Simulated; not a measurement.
# Ce2BiO2, PBE: a self-consistent calculation at fixed positions

Program: an electronic-structure code (development build), plane waves with its own PAW datasets. The cell is strained, with displaced atoms. It was generated, and needn't be a real material.

## Input

Lengths are in Å, energies in eV and positions fractional. Keys for the starting density, mixing and convergence are left out.

```yaml
crystal:
  lattice:
    - [0.080615, 3.904118, 0.043791]
    - [4.124003, 0.080615, 0.030085]
    - [2.051088, 1.91781, -6.6894]
  atoms:
    - { symbol: Ce, position: [0.397081, 0.393089, 0.284819] }
    - { symbol: Ce, position: [0.644618, 0.672246, 0.689906] }
    - { symbol: Bi, position: [0.926968, 0.043457, 0.971482] }
    - { symbol: O, position: [0.230963, 0.748183, 0.473609] }
    - { symbol: O, position: [0.749668, 0.192275, 0.508363] }
kpoints:
  mp_grid: { grid: [5, 5, 3], shift: [0.5, 0.5, 0.5] }
magnetization:
  spin_polarized: false
scf:
  occupations: { method: fermi_dirac }
  lower_state_search: "off"
hamiltonian:
  pseudopotentials: { kind: paw }
  xc: pbe
basis:
  ecutwfc: 420
```

## Result

- Free energy: -26689.6761 eV per cell, -5337.9352 eV per atom (its zero depends on the PAW datasets)
- Energy extrapolated to zero smearing: -26689.4905 eV per cell
- Valence electrons: 51
- k-points at the start of the run: 38
- Spin: not polarised

Electrons near each atom are the smooth valence density's integral over a sphere (radii in Å: Ce 1.40, Bi 1.40, O 0.95). The spheres may overlap, only waves up to 11 Å⁻¹ are summed, and the values aren't ionic charges.

| Atom | Electrons |
|---|---|
| Ce 1 | 9.33 |
| Ce 2 | 9.38 |
| Bi 3 | 13.01 |
| O 4 | 5.65 |
| O 5 | 5.66 |

Long-wave Fourier components of the smooth valence density, as its integral over the cell times exp(-iG·r), in electrons:

| h k l | d, Å | Re | Im |
|---|---|---|---|
| 0 0 1 | 6.725 | -4.15 | 1.25 |
| 0 1 0 | 3.956 | 3.32 | -0.67 |
| 0 1 1 | 3.925 | 2.31 | -0.23 |
| 1 0 0 | 3.769 | 0.54 | 5.62 |
| 1 0 1 | 3.725 | 0.46 | 5.96 |
| 0 0 2 | 3.362 | 8.81 | 2.76 |
| 0 1 -1 | 3.056 | 13.0 | -6.28 |
| 0 1 2 | 3.013 | 16.4 | 0.14 |
| 1 0 -1 | 2.975 | 15.8 | 0.55 |
| 1 0 2 | 2.912 | 16.2 | 6.25 |
| 1 1 1 | 2.891 | 6.80 | -2.14 |
| 1 -1 0 | 2.778 | 5.01 | 6.46 |
| 1 1 0 | 2.682 | 14.2 | 3.56 |
| 1 1 2 | 2.631 | 9.90 | 7.00 |

This state isn't known to be the ground state.
